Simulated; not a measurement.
# Cl2Cr, LDA: a self-consistent calculation at fixed positions

Program: an electronic-structure code (development build), plane waves with its own PAW datasets. The cell is a known structure type with other elements put in, at an estimated volume. It was generated, and needn't be a real material.

## Input

Lengths are in Å, energies in eV and positions fractional. Keys for the starting density, mixing and convergence are left out.

```yaml
crystal:
  lattice:
    - [0.0, 2.67711557, 2.67711557]
    - [2.67711557, 0.0, 2.67711557]
    - [2.67711557, 2.67711557, 0.0]
  atoms:
    - { symbol: Cl, position: [0.25, 0.25, 0.25] }
    - { symbol: Cl, position: [0.75, 0.75, 0.75] }
    - { symbol: Cr, position: [0.0, 0.0, 0.0], spin: 3, spin_axis: [1.0, 0.0, 0.0] }
kpoints:
  mp_grid: { grid: [6, 6, 6], shift: [0.0, 0.0, 0.0] }
magnetization:
  noncollinear: true
  spin_orbit: false
  spin_spiral: { q: [0.0, 0.0, 0.5] }
scf:
  occupations: { method: fermi_dirac }
hamiltonian:
  pseudopotentials: { kind: paw }
  xc: lda
basis:
  ecutwfc: 420
```

## Result

- Free energy: -5411.1216 eV per cell, -1803.7072 eV per atom (its zero depends on the PAW datasets)
- Energy extrapolated to zero smearing: -5411.1124 eV per cell
- Valence electrons: 28
- k-points at the start of the run: 32
- Spin: spinor wavefunctions, with every site's spin moment under 0.01 μB

Electrons near each atom are the smooth valence density's integral over a sphere (radii in Å: Cl 1.28, Cr 1.40). The spheres may overlap, only waves up to 11 Å⁻¹ are summed, and the values aren't ionic charges.

| Atom | Electrons |
|---|---|
| Cl 1 | 6.58 |
| Cl 2 | 6.58 |
| Cr 3 | 14.21 |

Long-wave Fourier components of the smooth valence density, as the integral over the cell of the density times exp(-iG·r), in electrons:

| h k l | d, Å | Re | Im |
|---|---|---|---|
| 0 0 1 | 3.091 | 9.64 | 0.00 |
| 0 1 0 | 3.091 | 9.64 | 0.00 |
| 1 0 0 | 3.091 | 9.64 | 0.00 |
| 1 1 1 | 3.091 | 9.64 | 0.00 |
| 0 1 1 | 2.677 | 2.91 | 0.00 |
| 1 0 1 | 2.677 | 2.91 | 0.00 |
| 1 1 0 | 2.677 | 2.91 | 0.00 |
| 0 1 -1 | 1.893 | 8.53 | 0.00 |
| 1 0 -1 | 1.893 | 8.53 | 0.00 |
| 1 1 2 | 1.893 | 8.53 | 0.00 |
| 1 2 1 | 1.893 | 8.53 | 0.00 |
| 1 -1 0 | 1.893 | 8.53 | 0.00 |
| 2 1 1 | 1.893 | 8.53 | 0.00 |
| 0 1 2 | 1.614 | 4.96 | 0.00 |

This state isn't known to be the ground state.
